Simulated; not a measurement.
# O6Si2In2, r2SCAN: a self-consistent calculation at fixed positions

Program: an electronic-structure code (development build), plane waves with its own PAW datasets. The cell is a known structure type with other elements put in, at an estimated volume. It was generated, and needn't be a real material.

## Input

Lengths are in Å, energies in eV and positions fractional. Keys for the starting density, mixing and convergence are left out.

```yaml
crystal:
  lattice:
    - [1.64043, 2.841305, 0.0]
    - [-1.64043, 2.841305, 0.0]
    - [0.0, 0.0, 11.933016]
  atoms:
    - { symbol: O, position: [0.3333, 0.3334, 0.0861] }
    - { symbol: O, position: [0.6666, 0.6667, 0.5861] }
    - { symbol: O, position: [0.3333, 0.3334, 0.4139] }
    - { symbol: O, position: [0.6667, 0.6667, 0.9139] }
    - { symbol: O, position: [0.0, 0.0, 0.25] }
    - { symbol: O, position: [0.0, 0.0, 0.75] }
    - { symbol: Si, position: [0.3333, 0.3334, 0.25] }
    - { symbol: Si, position: [0.6666, 0.6667, 0.75] }
    - { symbol: In, position: [0.0, 0.0, 0.0] }
    - { symbol: In, position: [0.0, 0.0, 0.5] }
kpoints:
  mp_grid: { grid: [6, 6, 2], shift: [0.0, 0.0, 0.0] }
magnetization:
  spin_polarized: false
scf:
  occupations: { method: fermi_dirac }
  lower_state_search: "off"
hamiltonian:
  pseudopotentials: { kind: paw }
  xc: r2scan
basis:
  ecutwfc: 500
```

## Result

- Free energy: -15914.1022 eV per cell, -1591.4102 eV per atom (its zero depends on the PAW datasets)
- Energy extrapolated to zero smearing: -15914.0647 eV per cell
- Valence electrons: 70
- k-points at the start of the run: 40
- Spin: not polarised

Electrons near each atom are the smooth valence density's integral over a sphere (radii in Å: O 0.95, Si 1.40, In 1.40). The spheres may overlap, only waves up to 11 Å⁻¹ are summed, and the values aren't ionic charges.

| Atom | Electrons |
|---|---|
| O 1 | 5.79 |
| O 2 | 5.79 |
| O 3 | 5.79 |
| O 4 | 5.79 |
| O 5 | 5.80 |
| O 6 | 5.80 |
| Si 7 | 4.24 |
| Si 8 | 4.24 |
| In 9 | 11.71 |
| In 10 | 11.71 |

Long-wave Fourier components of the smooth valence density, as its integral over the cell times exp(-iG·r), in electrons:

| h k l | d, Å | Re | Im |
|---|---|---|---|
| 0 0 2 | 5.966 | 15.8 | 0.00 |
| 0 0 4 | 2.983 | 15.6 | 0.00 |
| 0 1 0 | 2.841 | 13.5 | 0.00 |
| 1 0 0 | 2.841 | 13.5 | 0.00 |
| 1 1 0 | 2.841 | 13.5 | 0.00 |
| 0 1 1 | 2.764 | -8.83 | 0.00 |
| 0 1 -1 | 2.764 | 8.83 | 0.00 |
| 1 0 1 | 2.764 | -8.83 | 0.00 |
| 1 0 -1 | 2.764 | 8.83 | 0.00 |
| 1 1 1 | 2.764 | 8.83 | 0.00 |
| 1 1 -1 | 2.764 | -8.83 | 0.00 |
| 0 1 2 | 2.565 | 1.79 | 0.00 |
| 0 1 -2 | 2.565 | 1.79 | 0.00 |
| 1 0 2 | 2.565 | 1.79 | 0.00 |

This state isn't known to be the ground state.
